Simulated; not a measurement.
# H8Hf4Ga8, PBE: a self-consistent calculation at fixed positions

Program: an electronic-structure code (development build), plane waves with its own PAW datasets. The cell is disordered. It was generated, and needn't be a real material.

## Input

Lengths are in Å, energies in eV and positions fractional. Keys for the starting density, mixing and convergence are left out.

```yaml
crystal:
  lattice:
    - [5.511029, -0.933109, -0.898019]
    - [0.898993, 5.633372, -1.250619]
    - [-1.115879, 0.211678, 9.18793]
  atoms:
    - { symbol: H, position: [0.726416, 0.370632, 0.122859] }
    - { symbol: H, position: [0.710682, 0.336174, 0.627109] }
    - { symbol: H, position: [0.687561, 0.744165, 0.649495] }
    - { symbol: H, position: [0.3857, 0.931309, 0.556344] }
    - { symbol: H, position: [0.137631, 0.796365, 0.475233] }
    - { symbol: H, position: [0.938929, 0.774985, 0.696052] }
    - { symbol: H, position: [0.188661, 0.804127, 0.150755] }
    - { symbol: H, position: [0.211695, 0.341299, 0.892807] }
    - { symbol: Hf, position: [0.520784, 0.064549, 0.199555] }
    - { symbol: Hf, position: [0.840061, 0.518251, 0.454741] }
    - { symbol: Hf, position: [0.068768, 0.119027, 0.647679] }
    - { symbol: Hf, position: [0.655854, 0.157136, 0.839884] }
    - { symbol: Ga, position: [0.17947, 0.416029, 0.101453] }
    - { symbol: Ga, position: [0.463685, 0.596976, 0.976347] }
    - { symbol: Ga, position: [0.365194, 0.724593, 0.349193] }
    - { symbol: Ga, position: [0.36113, 0.71323, 0.712644] }
    - { symbol: Ga, position: [0.376776, 0.365259, 0.493383] }
    - { symbol: Ga, position: [0.04897, 0.122921, 0.266098] }
    - { symbol: Ga, position: [0.816839, 0.679494, 0.8601] }
    - { symbol: Ga, position: [0.873415, 0.697445, 0.188852] }
kpoints:
  mp_grid: { grid: [4, 3, 2], shift: [0.0, 0.5, 0.0] }
magnetization:
  spin_polarized: false
scf:
  occupations: { method: fermi_dirac, width: 0.0222 }
  lower_state_search: "off"
hamiltonian:
  pseudopotentials: { kind: paw }
  xc: pbe
basis:
  ecutwfc: 420
```

## Result

- Free energy: -93269.1641 eV per cell, -4663.4582 eV per atom (its zero depends on the PAW datasets)
- Energy extrapolated to zero smearing: -93269.1585 eV per cell
- Valence electrons: 216
- k-points at the start of the run: 14
- Spin: not polarised

Electrons near each atom are the smooth valence density's integral over a sphere (radii in Å: H 0.66, Hf 1.40, Ga 1.40). The spheres may overlap, only waves up to 11 Å⁻¹ are summed, and the values aren't ionic charges.

| Atom | Electrons |
|---|---|
| H 1 | 0.56 |
| H 2 | 0.60 |
| H 3 | 0.59 |
| H 4 | 0.57 |
| H 5 | 0.62 |
| H 6 | 0.59 |
| H 7 | 0.59 |
| H 8 | 0.60 |
| Hf 9 | 23.76 |
| Hf 10 | 23.79 |
| Hf 11 | 23.73 |
| Hf 12 | 23.67 |
| Ga 13 | 12.14 |
| Ga 14 | 12.16 |
| Ga 15 | 12.11 |
| Ga 16 | 12.08 |
| Ga 17 | 12.12 |
| Ga 18 | 12.10 |
| Ga 19 | 12.02 |
| Ga 20 | 12.23 |

Long-wave Fourier components of the smooth valence density, as its integral over the cell times exp(-iG·r), in electrons:

| h k l | d, Å | Re | Im |
|---|---|---|---|
| 0 0 1 | 8.692 | -7.89 | -6.43 |
| 0 1 0 | 5.707 | -4.43 | -11.3 |
| 1 0 0 | 5.434 | -7.55 | 8.13 |
| 1 0 -1 | 5.325 | -15.5 | 8.25 |
| 0 1 -1 | 5.311 | 2.21 | -0.85 |
| 0 1 1 | 4.368 | 16.5 | 9.51 |
| 0 0 2 | 4.346 | -22.7 | -1.03 |
| 1 0 1 | 4.119 | -31.3 | 14.3 |
| 1 1 -1 | 4.090 | -12.6 | 2.00 |
| 1 -1 0 | 4.007 | -4.29 | 1.12 |
| 1 0 -2 | 3.980 | 37.2 | 19.2 |
| 0 1 -2 | 3.873 | -44.0 | 23.0 |
| 1 1 0 | 3.867 | -9.83 | -8.52 |
| 1 -1 -1 | 3.723 | -1.41 | 2.21 |

This state isn't known to be the ground state.
